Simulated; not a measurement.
# Sm3Gd3Mg3, PBE: a self-consistent calculation at fixed positions

Program: an electronic-structure code (development build), plane waves with its own PAW datasets. The cell is a known structure type with other elements put in, then strained and with its atoms displaced. It was generated, and needn't be a real material.

## Input

Lengths are in Å, energies in eV and positions fractional. Keys for the starting density, mixing and convergence are left out.

```yaml
crystal:
  lattice:
    - [8.076681, -0.001171, 0.001765]
    - [-4.039354, 7.006766, -0.010993]
    - [0.000951, -0.006289, 4.354928]
  atoms:
    - { symbol: Sm, position: [0.328641, 0.673996, 0.496129] }
    - { symbol: Sm, position: [0.665686, 0.320084, 0.500851] }
    - { symbol: Gd, position: [0.412232, 0.005806, 0.988518] }
    - { symbol: Gd, position: [0.592274, 0.587937, 0.001728] }
    - { symbol: Gd, position: [0.00034, 0.418155, 0.010497] }
    - { symbol: Sm, position: [0.997044, 0.991537, 0.999288] }
    - { symbol: Mg, position: [0.759483, 0.000299, 0.506884] }
    - { symbol: Mg, position: [0.244692, 0.245101, 0.502046] }
    - { symbol: Mg, position: [0.000416, 0.758712, 0.51507] }
kpoints:
  mp_grid: { grid: [3, 3, 4], shift: [0.0, 0.5, 0.0] }
magnetization:
  spin_polarized: false
scf:
  occupations: { method: fermi_dirac }
  lower_state_search: "off"
hamiltonian:
  pseudopotentials: { kind: paw }
  xc: pbe
basis:
  ecutwfc: 420
```

## Result

- Free energy: -58465.7050 eV per cell, -6496.1894 eV per atom (its zero depends on the PAW datasets)
- Energy extrapolated to zero smearing: -58463.4566 eV per cell
- Valence electrons: 132
- k-points at the start of the run: 19
- Spin: not polarised

Electrons near each atom are the smooth valence density's integral over a sphere (radii in Å: Sm 1.40, Gd 1.40, Mg 1.40). The spheres may overlap, only waves up to 11 Å⁻¹ are summed, and the values aren't ionic charges.

| Atom | Electrons |
|---|---|
| Sm 1 | 13.86 |
| Sm 2 | 13.88 |
| Gd 3 | 15.92 |
| Gd 4 | 15.88 |
| Gd 5 | 15.90 |
| Sm 6 | 13.91 |
| Mg 7 | 9.05 |
| Mg 8 | 9.02 |
| Mg 9 | 9.07 |

Long-wave Fourier components of the smooth valence density, as its integral over the cell times exp(-iG·r), in electrons:

| h k l | d, Å | Re | Im |
|---|---|---|---|
| 0 1 0 | 7.006 | 0.03 | 0.43 |
| 1 -1 0 | 6.998 | -2.84 | -1.88 |
| 1 0 0 | 6.997 | -0.66 | 0.33 |
| 0 0 1 | 4.355 | 4.24 | 1.03 |
| 1 -2 0 | 4.044 | 10.4 | -11.3 |
| 1 1 0 | 4.043 | 8.77 | -7.26 |
| 2 -1 0 | 4.038 | 9.11 | 10.6 |
| 0 1 -1 | 3.703 | 2.74 | -1.48 |
| 1 -1 1 | 3.700 | 6.27 | -1.34 |
| 1 0 -1 | 3.699 | 3.42 | 1.25 |
| 1 0 1 | 3.696 | 3.47 | 0.13 |
| 1 -1 -1 | 3.695 | 3.15 | -1.64 |
| 0 1 1 | 3.694 | 1.40 | 3.00 |
| 0 2 0 | 3.503 | 13.5 | -0.35 |

This state isn't known to be the ground state.
